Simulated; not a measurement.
# Si4Cu4Ti5, a composed functional: a self-consistent calculation at fixed positions

Program: an electronic-structure code (development build), plane waves with its own PAW datasets. The cell is a known structure type with other elements put in, then strained and with its atoms displaced. It was generated, and needn't be a real material.

## Input

Lengths are in Å, energies in eV and positions fractional. Keys for the starting density, mixing and convergence are left out.

```yaml
crystal:
  lattice:
    - [-0.069333, -0.014372, 3.55764]
    - [5.048033, -5.089022, 1.701037]
    - [5.15549, 5.127146, -1.897281]
  atoms:
    - { symbol: Si, position: [0.204671, 0.199116, 0.686986] }
    - { symbol: Si, position: [0.44774, 0.312008, 0.185684] }
    - { symbol: Si, position: [0.75724, 0.809794, 0.30997] }
    - { symbol: Si, position: [0.573196, 0.67173, 0.798851] }
    - { symbol: Cu, position: [0.390164, 0.680405, 0.47789] }
    - { symbol: Cu, position: [0.045118, 0.518044, 0.680116] }
    - { symbol: Cu, position: [0.61388, 0.308867, 0.503893] }
    - { symbol: Cu, position: [0.934033, 0.500272, 0.330941] }
    - { symbol: Ti, position: [0.154449, 0.075433, 0.321485] }
    - { symbol: Ti, position: [0.190943, 0.677523, 0.06821] }
    - { symbol: Ti, position: [0.913001, 0.910053, 0.66829] }
    - { symbol: Ti, position: [0.77752, 0.339037, 0.912933] }
    - { symbol: Ti, position: [0.507956, 0.986882, 0.010655] }
kpoints:
  mp_grid: { grid: [5, 3, 3], shift: [0.0, 0.5, 0.0] }
magnetization:
  spin_polarized: false
scf:
  occupations: { method: fermi_dirac }
  lower_state_search: "off"
hamiltonian:
  pseudopotentials: { kind: paw }
  xc: { exchange: { slater: 0.14, b88: 0.86 }, correlation: vwn5 }
basis:
  ecutwfc: 420
```

## Result

- Free energy: -41781.0775 eV per cell, -3213.9290 eV per atom (its zero depends on the PAW datasets)
- Energy extrapolated to zero smearing: -41780.9143 eV per cell
- Valence electrons: 152
- k-points at the start of the run: 23
- Spin: not polarised

Electrons near each atom are the smooth valence density's integral over a sphere (radii in Å: Si 1.40, Cu 1.40, Ti 1.40). The spheres may overlap, only waves up to 11 Å⁻¹ are summed, and the values aren't ionic charges.

| Atom | Electrons |
|---|---|
| Si 1 | 3.82 |
| Si 2 | 3.71 |
| Si 3 | 3.92 |
| Si 4 | 3.97 |
| Cu 5 | 19.13 |
| Cu 6 | 19.20 |
| Cu 7 | 19.08 |
| Cu 8 | 19.05 |
| Ti 9 | 10.94 |
| Ti 10 | 10.92 |
| Ti 11 | 10.90 |
| Ti 12 | 10.96 |
| Ti 13 | 10.95 |

Long-wave Fourier components of the smooth valence density, as its integral over the cell times exp(-iG·r), in electrons:

| h k l | d, Å | Re | Im |
|---|---|---|---|
| 0 0 1 | 7.238 | -32.5 | -1.32 |
| 0 1 0 | 7.186 | -31.5 | 3.71 |
| 0 1 -1 | 5.101 | 20.7 | 2.92 |
| 0 1 1 | 5.099 | 21.4 | -1.59 |
| 0 0 2 | 3.619 | 15.5 | 3.90 |
| 0 2 0 | 3.593 | 12.4 | -2.04 |
| 1 0 -1 | 3.398 | 6.92 | -5.14 |
| 1 1 -1 | 3.366 | 2.20 | -1.06 |
| 1 0 0 | 3.349 | 10.7 | 0.84 |
| 1 1 0 | 3.318 | 4.67 | -0.42 |
| 0 1 -2 | 3.233 | -8.95 | 5.22 |
| 0 1 2 | 3.232 | 12.9 | -5.01 |
| 0 2 -1 | 3.219 | 17.2 | 3.98 |
| 0 2 1 | 3.218 | -8.92 | 3.49 |

This state isn't known to be the ground state.
